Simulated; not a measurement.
# F3OsC4, PBEsol with spin-orbit coupling: a self-consistent calculation at fixed positions

Program: an electronic-structure code (development build), plane waves with its own PAW datasets. The cell is a known structure type with other elements put in, at an estimated volume. It was generated, and needn't be a real material.

## Input

Lengths are in Å, energies in eV and positions fractional. Keys for the starting density, mixing and convergence are left out.

```yaml
crystal:
  lattice:
    - [0.0, 4.047643, 0.0]
    - [3.00641, 0.0, 0.0]
    - [1.503205, 2.023821, -5.582971]
  atoms:
    - { symbol: F, position: [0.5, 0.0, 0.0] }
    - { symbol: F, position: [0.19096, 0.19096, 0.61808] }
    - { symbol: F, position: [0.80904, 0.80904, 0.38192] }
    - { symbol: Os, position: [0.0, 0.5, 0.0] }
    - { symbol: C, position: [0.53279, 0.37139, 0.25722] }
    - { symbol: C, position: [0.20999, 0.37139, 0.25722] }
    - { symbol: C, position: [0.46721, 0.62861, 0.74278] }
    - { symbol: C, position: [0.79001, 0.62861, 0.74278] }
kpoints:
  mp_grid: { grid: [5, 6, 3], shift: [0.5, 0.5, 0.5] }
magnetization:
  noncollinear: true
  spin_orbit: true
scf:
  occupations: { method: methfessel_paxton, width: 0.1073 }
hamiltonian:
  pseudopotentials: { kind: paw_fr }
  xc: pbesol
basis:
  ecutwfc: 420
```

## Result

- Free energy: -14646.4368 eV per cell, -1830.8046 eV per atom (its zero depends on the PAW datasets)
- Energy extrapolated to zero smearing: -14646.4365 eV per cell
- Valence electrons: 53
- k-points at the start of the run: 45
- Spin: spinor wavefunctions, with every site's spin moment under 0.01 μB

Electrons near each atom are the smooth valence density's integral over a sphere (radii in Å: F 0.96, Os 1.40, C 1.06). The spheres may overlap, only waves up to 11 Å⁻¹ are summed, and the values aren't ionic charges.

| Atom | Electrons |
|---|---|
| F 1 | 6.66 |
| F 2 | 6.59 |
| F 3 | 6.59 |
| Os 4 | 15.37 |
| C 5 | 4.13 |
| C 6 | 4.13 |
| C 7 | 4.13 |
| C 8 | 4.13 |

Long-wave Fourier components of the smooth valence density, as its integral over the cell times exp(-iG·r), in electrons:

| h k l | d, Å | Re | Im |
|---|---|---|---|
| 0 0 1 | 5.583 | 9.66 | 0.00 |
| 1 0 0 | 3.805 | 5.34 | 0.00 |
| 1 0 1 | 3.805 | 5.34 | 0.00 |
| 0 1 0 | 2.903 | -5.68 | 0.00 |
| 0 1 1 | 2.903 | -5.68 | 0.00 |
| 0 0 2 | 2.792 | 5.97 | 0.00 |
| 1 0 2 | 2.740 | -3.01 | 0.00 |
| 1 0 -1 | 2.740 | -3.01 | 0.00 |
| 1 1 1 | 2.413 | 1.19 | 0.00 |
| 1 -1 0 | 2.413 | 1.19 | 0.00 |
| 0 1 2 | 2.339 | -5.56 | 0.00 |
| 0 1 -1 | 2.339 | -5.55 | 0.00 |
| 1 -1 1 | 2.215 | -17.0 | 0.00 |
| 1 -1 -1 | 2.215 | -17.0 | 0.00 |

This state isn't known to be the ground state.
